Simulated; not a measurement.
# TiS2Ca, PBE +U with spin-orbit coupling: a self-consistent calculation at fixed positions

Program: an electronic-structure code (development build), plane waves with its own PAW datasets. The cell is a known structure type with other elements put in, then strained and with its atoms displaced. It was generated, and needn't be a real material.

## Input

Lengths are in Å, energies in eV and positions fractional. Keys for the starting density, mixing and convergence are left out.

```yaml
crystal:
  lattice:
    - [3.642521, -0.006589, -0.006814]
    - [-1.826967, 3.18069, 0.020303]
    - [-0.011395, 0.032625, 6.098292]
  atoms:
    - { symbol: Ti, position: [0.003791, 0.003112, 0.004505], spin: 1, spin_axis: [-0.24163, -0.89351, 0.37848] }
    - { symbol: S, position: [0.342191, 0.673272, 0.253696] }
    - { symbol: S, position: [0.670577, 0.344825, 0.746146] }
    - { symbol: Ca, position: [0.007901, 0.011282, 0.502495] }
kpoints:
  mp_grid: { grid: [6, 6, 3], shift: [0.0, 0.5, 0.0] }
magnetization:
  noncollinear: true
  spin_orbit: true
scf:
  occupations: { method: fermi_dirac }
hamiltonian:
  pseudopotentials: { kind: paw_fr }
  xc: pbe
  hubbard:
    sites: [{ species: Ti, l: d, u_eff: 6.98 }]
    projectors: all-electron-ortho-atomic
basis:
  ecutwfc: 420
```

## Result

- Free energy: -6123.0715 eV per cell, -1530.7679 eV per atom (its zero depends on the PAW datasets)
- Energy extrapolated to zero smearing: -6123.0715 eV per cell
- Valence electrons: 34
- k-points at the start of the run: 108
- Spin: spinor wavefunctions
- Total spin moment of the cell: about (-0.5, -1.8, 0.8) μB

Electrons near each atom are the smooth valence density's integral over a sphere (radii in Å: Ti 1.40, S 1.32, Ca 1.40). The spheres may overlap, only waves up to 11 Å⁻¹ are summed, and the values aren't ionic charges. The spin moments are the program's own, under a smooth weight round each atom that overlaps its neighbours', so an atom can show some of a neighbour's spin and they needn't add up to the total.

| Atom | Electrons | Spin moment (x, y, z), μB |
|---|---|---|
| Ti 1 | 10.75 | -0.36, -1.33, 0.56 |
| S 2 | 5.62 | -0.01, -0.02, 0.01 |
| S 3 | 5.61 | -0.01, -0.02, 0.01 |
| Ca 4 | 8.89 | -0.01, -0.03, 0.01 |

Eigenvalues of the Hubbard occupation matrices (spin and orbital together):

- Ti 1 3d: 0.03 0.03 0.03 0.04 0.11 0.12 0.13 0.14 0.97 0.99

Long-wave Fourier components of the smooth valence density, as its integral over the cell times exp(-iG·r), in electrons:

| h k l | d, Å | Re | Im |
|---|---|---|---|
| 0 0 1 | 6.098 | 1.66 | -0.16 |
| 0 1 0 | 3.177 | 10.5 | -0.39 |
| 1 -1 0 | 3.165 | 10.7 | 0.05 |
| 1 0 0 | 3.155 | 10.5 | -0.35 |
| 0 0 2 | 3.049 | 7.46 | -0.61 |
| 0 1 1 | 2.830 | 5.82 | -0.11 |
| 1 -1 -1 | 2.819 | -2.68 | -0.10 |
| 0 1 -1 | 2.805 | -2.42 | 0.60 |
| 1 0 1 | 2.805 | -2.51 | 0.15 |
| 1 0 -1 | 2.800 | 5.76 | 0.04 |
| 1 -1 1 | 2.799 | 5.87 | -0.18 |
| 0 1 2 | 2.212 | 10.6 | -0.90 |
| 1 -1 -2 | 2.205 | 10.9 | 0.52 |
| 1 0 2 | 2.195 | 10.9 | -0.82 |

This state isn't known to be the ground state.
